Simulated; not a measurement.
# Y4S4, PBE: a self-consistent calculation at fixed positions

Program: an electronic-structure code (development build), plane waves with its own PAW datasets. The cell is disordered. It was generated, and needn't be a real material.

## Input

Lengths are in Å, energies in eV and positions fractional. Keys for the starting density, mixing and convergence are left out.

```yaml
crystal:
  lattice:
    - [5.683715, -0.796327, -0.477478]
    - [0.01698, 5.80608, -0.523175]
    - [-0.568797, -0.319031, 5.089385]
  atoms:
    - { symbol: "Y", position: [0.432929, 0.261141, 0.343068] }
    - { symbol: "Y", position: [0.707929, 0.754026, 0.322313] }
    - { symbol: "Y", position: [0.083896, 0.509928, 0.654398] }
    - { symbol: "Y", position: [0.55376, 0.993691, 0.832105] }
    - { symbol: S, position: [0.262372, 0.798649, 0.112766] }
    - { symbol: S, position: [0.159182, 0.915996, 0.475267] }
    - { symbol: S, position: [0.539426, 0.469808, 0.855452] }
    - { symbol: S, position: [0.991785, 0.086046, 0.768569] }
kpoints:
  mp_grid: { grid: [3, 3, 4], shift: [0.0, 0.0, 0.5] }
magnetization:
  spin_polarized: false
scf:
  occupations: { method: gaussian, width: 0.0106 }
  lower_state_search: "off"
hamiltonian:
  pseudopotentials: { kind: paw }
  xc: pbe
basis:
  ecutwfc: 420
```

## Result

- Free energy: -19007.2316 eV per cell, -2375.9040 eV per atom (its zero depends on the PAW datasets)
- Energy extrapolated to zero smearing: -19007.2311 eV per cell
- Valence electrons: 68
- k-points at the start of the run: 18
- Spin: not polarised

Electrons near each atom are the smooth valence density's integral over a sphere (radii in Å: Y 1.40, S 1.32). The spheres may overlap, only waves up to 11 Å⁻¹ are summed, and the values aren't ionic charges.

| Atom | Electrons |
|---|---|
| Y 1 | 9.13 |
| Y 2 | 9.21 |
| Y 3 | 9.06 |
| Y 4 | 9.24 |
| S 5 | 5.72 |
| S 6 | 5.95 |
| S 7 | 5.48 |
| S 8 | 5.60 |

Long-wave Fourier components of the smooth valence density, as its integral over the cell times exp(-iG·r), in electrons:

| h k l | d, Å | Re | Im |
|---|---|---|---|
| 0 1 0 | 5.689 | 4.65 | 4.48 |
| 1 0 0 | 5.589 | -8.54 | -3.89 |
| 0 0 1 | 4.963 | -6.28 | 4.02 |
| 1 -1 0 | 4.349 | 0.24 | -2.71 |
| 1 0 -1 | 4.162 | -7.37 | -4.48 |
| 0 1 -1 | 4.123 | -1.80 | 1.34 |
| 1 1 0 | 3.702 | -7.18 | 5.31 |
| 0 1 1 | 3.446 | 7.26 | 0.45 |
| 1 1 -1 | 3.410 | 5.86 | -4.18 |
| 1 0 1 | 3.381 | -4.49 | 8.08 |
| 1 -1 -1 | 3.310 | 4.30 | 13.4 |
| 1 -1 1 | 3.233 | -12.3 | -6.01 |
| 0 2 0 | 2.844 | 2.62 | 2.84 |
| 2 0 0 | 2.795 | 6.37 | -8.51 |

This state isn't known to be the ground state.
